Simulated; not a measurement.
# Ru4La2, a composed functional: a self-consistent calculation at fixed positions

Program: an electronic-structure code (development build), plane waves with its own PAW datasets. The cell is strained, with displaced atoms. It was generated, and needn't be a real material.

## Input

Lengths are in Å, energies in eV and positions fractional. Keys for the starting density, mixing and convergence are left out.

```yaml
crystal:
  lattice:
    - [-0.118864, 3.879443, 3.805408]
    - [3.597965, -0.040013, 3.726557]
    - [3.849141, 4.051768, -0.291189]
  atoms:
    - { symbol: Ru, position: [0.613998, 0.625445, 0.638613] }
    - { symbol: Ru, position: [0.130074, 0.627413, 0.620245] }
    - { symbol: Ru, position: [0.632248, 0.614576, 0.107275] }
    - { symbol: Ru, position: [0.63409, 0.118822, 0.629165] }
    - { symbol: La, position: [0.001161, 0.988433, 0.989354] }
    - { symbol: La, position: [0.248462, 0.261141, 0.245472] }
kpoints:
  mp_grid: { grid: [2, 3, 2], shift: [0, 0, 0] }
magnetization:
  spin_polarized: false
scf:
  occupations: { method: fermi_dirac, width: 0.0567 }
hamiltonian:
  pseudopotentials: { kind: paw }
  xc: { exchange: pbe, correlation: pbe, exx: { coeff: 0.446 } }
basis:
  ecutwfc: 420
```

## Result

The hybrid ran on the mesh above. Its free energy and density were then corrected to a 4×4×4 mesh, by adding the change that a PBE run showed between the two meshes.

- Free energy: -36035.7838 eV per cell, -6005.9640 eV per atom (its zero depends on the PAW datasets)
- Valence electrons: 86
- k-points at the start of the run: 8
- Spin: not polarised

Electrons near each atom are the smooth valence density's integral over a sphere (radii in Å: Ru 1.40, La 1.40). The spheres may overlap, only waves up to 11 Å⁻¹ are summed, and the values aren't ionic charges.

| Atom | Electrons |
|---|---|
| Ru 1 | 15.20 |
| Ru 2 | 15.17 |
| Ru 3 | 15.16 |
| Ru 4 | 15.18 |
| La 5 | 8.27 |
| La 6 | 8.25 |

Long-wave Fourier components of the smooth valence density, as its integral over the cell times exp(-iG·r), in electrons:

| h k l | d, Å | Re | Im |
|---|---|---|---|
| 0 0 1 | 4.768 | -9.36 | 13.6 |
| 1 0 0 | 4.503 | -11.1 | 11.1 |
| 0 1 0 | 4.366 | -11.7 | 11.6 |
| 1 1 1 | 4.314 | -10.1 | -11.0 |
| 1 0 1 | 3.980 | -1.95 | 0.19 |
| 1 1 0 | 3.894 | 1.81 | 0.71 |
| 0 1 1 | 3.769 | -3.09 | 0.94 |
| 0 1 -1 | 2.858 | 7.05 | -0.15 |
| 1 0 -1 | 2.846 | 6.90 | 2.83 |
| 1 1 2 | 2.779 | 6.93 | -1.10 |
| 2 1 1 | 2.715 | 6.27 | 0.20 |
| 1 -1 0 | 2.696 | 6.24 | 0.64 |
| 1 2 1 | 2.588 | 5.49 | 1.87 |
| 1 0 2 | 2.462 | 13.7 | 13.5 |

This state isn't known to be the ground state.
